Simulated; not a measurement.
# Mg4Na4Sb4, PBE: a self-consistent calculation at fixed positions

Program: an electronic-structure code (development build), plane waves with its own PAW datasets. The cell is a slab in vacuum. It was generated, and needn't be a real material.

## Input

Lengths are in Å, energies in eV and positions fractional. Keys for the starting density, mixing and convergence are left out.

```yaml
crystal:
  lattice:
    - [4.685737, 0.0, 0.0]
    - [0.020226, 4.792474, 0.0]
    - [0.0, 0.0, 26.968864]
  atoms:
    - { symbol: Mg, position: [0.968067, 0.940676, 0.25395] }
    - { symbol: Mg, position: [0.99061, 0.049998, 0.551579] }
    - { symbol: Mg, position: [0.493691, 0.464854, 0.258271] }
    - { symbol: Mg, position: [0.417981, 0.470227, 0.55232] }
    - { symbol: Na, position: [0.478275, 0.99106, 0.153885] }
    - { symbol: Na, position: [0.506737, 0.944715, 0.440185] }
    - { symbol: Na, position: [0.007963, 0.531748, 0.081464] }
    - { symbol: Na, position: [0.976511, 0.484036, 0.359323] }
    - { symbol: Sb, position: [0.529359, 0.032401, 0.033773] }
    - { symbol: Sb, position: [0.542762, 0.950617, 0.322245] }
    - { symbol: Sb, position: [0.014654, 0.484669, 0.203001] }
    - { symbol: Sb, position: [0.969296, 0.438112, 0.476015] }
kpoints:
  mp_grid: { grid: [4, 4, 1], shift: [0.5, 0.5, 0.0] }
magnetization:
  spin_polarized: false
scf:
  occupations: { method: fermi_dirac }
  lower_state_search: "off"
hamiltonian:
  pseudopotentials: { kind: paw }
  xc: pbe
basis:
  ecutwfc: 420
```

## Result

- Free energy: -39580.0845 eV per cell, -3298.3404 eV per atom (its zero depends on the PAW datasets)
- Energy extrapolated to zero smearing: -39579.9897 eV per cell
- Valence electrons: 136
- k-points at the start of the run: 8
- Spin: not polarised

Electrons near each atom are the smooth valence density's integral over a sphere (radii in Å: Mg 1.40, Na 1.40, Sb 1.40). The spheres may overlap, only waves up to 11 Å⁻¹ are summed, and the values aren't ionic charges.

| Atom | Electrons |
|---|---|
| Mg 1 | 9.01 |
| Mg 2 | 8.77 |
| Mg 3 | 8.95 |
| Mg 4 | 8.73 |
| Na 5 | 8.19 |
| Na 6 | 8.19 |
| Na 7 | 8.17 |
| Na 8 | 8.21 |
| Sb 9 | 12.86 |
| Sb 10 | 13.20 |
| Sb 11 | 13.29 |
| Sb 12 | 13.11 |

Long-wave Fourier components of the smooth valence density, as its integral over the cell times exp(-iG·r), in electrons:

| h k l | d, Å | Re | Im |
|---|---|---|---|
| 0 0 1 | 26.969 | -23.0 | -68.4 |
| 0 0 2 | 13.484 | 8.29 | -9.63 |
| 0 0 3 | 8.990 | -11.0 | 9.48 |
| 0 0 4 | 6.742 | 27.3 | -20.0 |
| 0 0 5 | 5.394 | -3.67 | -8.58 |
| 0 1 0 | 4.793 | -0.78 | -3.59 |
| 0 1 1 | 4.719 | 15.1 | 5.06 |
| 0 1 -1 | 4.719 | 5.06 | 2.48 |
| 1 0 0 | 4.686 | 1.24 | 4.22 |
| 1 0 1 | 4.617 | -5.30 | -0.80 |
| 1 0 -1 | 4.617 | -15.4 | 0.11 |
| 0 1 2 | 4.516 | -1.73 | -5.61 |
| 0 1 -2 | 4.516 | 8.10 | -13.3 |
| 0 0 6 | 4.495 | 0.02 | -17.3 |

This state isn't known to be the ground state.
